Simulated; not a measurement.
# Se3SNi6Pb4, r2SCAN: a self-consistent calculation at fixed positions

Program: an electronic-structure code (development build), plane waves with its own PAW datasets. The cell is a crystal's, with a point defect. It was generated, and needn't be a real material.

## Input

Lengths are in Å, energies in eV and positions fractional. Keys for the starting density, mixing and convergence are left out.

```yaml
crystal:
  lattice:
    - [5.824741, 4.201644, -0.165796]
    - [5.851934, -4.238919, -0.000558]
    - [0.03546, -4.100992, -5.765829]
  atoms:
    - { symbol: Se, position: [0.491091, 0.762127, 0.178624] }
    - { symbol: S, position: [0.076245, 0.674362, 0.806093] }
    - { symbol: Se, position: [0.498425, 0.255258, 0.809871] }
    - { symbol: Se, position: [0.937132, 0.316812, 0.17097] }
    - { symbol: Ni, position: [0.016865, 0.993268, 0.511965] }
    - { symbol: Ni, position: [0.489949, 0.50189, 0.492205] }
    - { symbol: Pb, position: [0.538315, 0.197495, 0.298409] }
    - { symbol: Pb, position: [0.46994, 0.780368, 0.709147] }
    - { symbol: Ni, position: [0.238518, 0.011094, 0.208289] }
    - { symbol: Ni, position: [0.781217, 0.985072, 0.798227] }
    - { symbol: Pb, position: [0.984431, 0.25833, 0.726577] }
    - { symbol: Pb, position: [0.999493, 0.749919, 0.249978] }
    - { symbol: Ni, position: [0.7828, 0.730934, 0.526649] }
    - { symbol: Ni, position: [0.223522, 0.274073, 0.47721] }
kpoints:
  mp_grid: { grid: [3, 3, 3], shift: [0.5, 0.0, 0.0] }
magnetization:
  spin_polarized: false
scf:
  occupations: { method: fermi_dirac, width: 0.1119 }
  lower_state_search: "off"
hamiltonian:
  pseudopotentials: { kind: paw }
  xc: r2scan
basis:
  ecutwfc: 500
```

## Result

- Free energy: -100097.9495 eV per cell, -7149.8535 eV per atom (its zero depends on the PAW datasets)
- Energy extrapolated to zero smearing: -100097.8063 eV per cell
- Valence electrons: 218
- k-points at the start of the run: 14
- Spin: not polarised

Electrons near each atom are the smooth valence density's integral over a sphere (radii in Å: Se 1.40, S 1.32, Ni 1.38, Pb 1.40). The spheres may overlap, only waves up to 11 Å⁻¹ are summed, and the values aren't ionic charges.

| Atom | Electrons |
|---|---|
| Se 1 | 15.13 |
| S 2 | 5.32 |
| Se 3 | 15.08 |
| Se 4 | 15.08 |
| Ni 5 | 17.58 |
| Ni 6 | 17.61 |
| Pb 7 | 11.95 |
| Pb 8 | 11.95 |
| Ni 9 | 17.66 |
| Ni 10 | 17.50 |
| Pb 11 | 11.95 |
| Pb 12 | 11.96 |
| Ni 13 | 17.62 |
| Ni 14 | 17.57 |

Long-wave Fourier components of the smooth valence density, as its integral over the cell times exp(-iG·r), in electrons:

| h k l | d, Å | Re | Im |
|---|---|---|---|
| 1 0 0 | 6.001 | 0.00 | 0.84 |
| 0 1 0 | 5.974 | 26.5 | -6.97 |
| 0 1 1 | 5.860 | 13.3 | -0.99 |
| 0 0 1 | 5.844 | -44.7 | -6.91 |
| 1 1 0 | 5.838 | 0.88 | -8.55 |
| 1 0 -1 | 5.780 | 22.6 | 8.80 |
| 1 -1 -1 | 4.218 | -31.4 | -5.54 |
| 1 1 1 | 4.168 | -29.9 | -1.33 |
| 1 1 -1 | 4.093 | 30.2 | -8.49 |
| 1 -1 0 | 3.487 | 41.2 | 5.20 |
| 1 0 1 | 3.447 | -28.3 | 0.14 |
| 0 2 1 | 3.430 | -3.11 | 6.88 |
| 0 1 -1 | 3.420 | 4.45 | -4.30 |
| 2 0 -1 | 3.408 | 5.10 | 8.95 |

This state isn't known to be the ground state.
